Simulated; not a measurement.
# InLa, PBE: a self-consistent calculation at fixed positions

Program: an electronic-structure code (development build), plane waves with its own PAW datasets. The cell is a known structure type with other elements put in, then strained and with its atoms displaced. It was generated, and needn't be a real material.

## Input

Lengths are in Å, energies in eV and positions fractional. Keys for the starting density, mixing and convergence are left out.

```yaml
crystal:
  lattice:
    - [-0.03603, 3.138577, 3.189012]
    - [3.137324, -0.034593, 3.187576]
    - [3.145329, 3.145146, -0.042598]
  atoms:
    - { symbol: In, position: [0.992968, 0.005703, 0.988405] }
    - { symbol: La, position: [0.49615, 0.514387, 0.505698] }
kpoints:
  mp_grid: { grid: [5, 5, 5], shift: [0.5, 0.5, 0.0] }
magnetization:
  spin_polarized: false
scf:
  occupations: { method: fermi_dirac }
  lower_state_search: "off"
hamiltonian:
  pseudopotentials: { kind: paw }
  xc: pbe
basis:
  ecutwfc: 420
```

## Result

- Free energy: -11848.1094 eV per cell, -5924.0547 eV per atom (its zero depends on the PAW datasets)
- Energy extrapolated to zero smearing: -11848.0451 eV per cell
- Valence electrons: 24
- k-points at the start of the run: 63
- Spin: not polarised

Electrons near each atom are the smooth valence density's integral over a sphere (radii in Å: In 1.40, La 1.40). The spheres may overlap, only waves up to 11 Å⁻¹ are summed, and the values aren't ionic charges.

| Atom | Electrons |
|---|---|
| In 1 | 11.60 |
| La 2 | 8.23 |

Long-wave Fourier components of the smooth valence density, as its integral over the cell times exp(-iG·r), in electrons:

| h k l | d, Å | Re | Im |
|---|---|---|---|
| 0 0 1 | 3.688 | 3.48 | 0.85 |
| 1 0 0 | 3.679 | 3.50 | 0.26 |
| 0 1 0 | 3.677 | 3.52 | 0.17 |
| 1 1 1 | 3.624 | 3.52 | 1.26 |
| 1 1 0 | 3.209 | 12.3 | -0.22 |
| 0 1 1 | 3.159 | 12.1 | -0.23 |
| 1 0 1 | 3.159 | 12.1 | 0.88 |
| 1 0 -1 | 2.267 | 7.76 | -0.03 |
| 0 1 -1 | 2.266 | 7.73 | -0.72 |
| 1 -1 0 | 2.244 | 7.59 | 0.68 |
| 2 1 1 | 2.237 | 7.56 | 0.52 |
| 1 2 1 | 2.236 | 7.56 | -0.16 |
| 1 1 2 | 2.224 | 7.42 | 0.55 |
| 1 1 -1 | 1.942 | 3.20 | -0.26 |

This state isn't known to be the ground state.
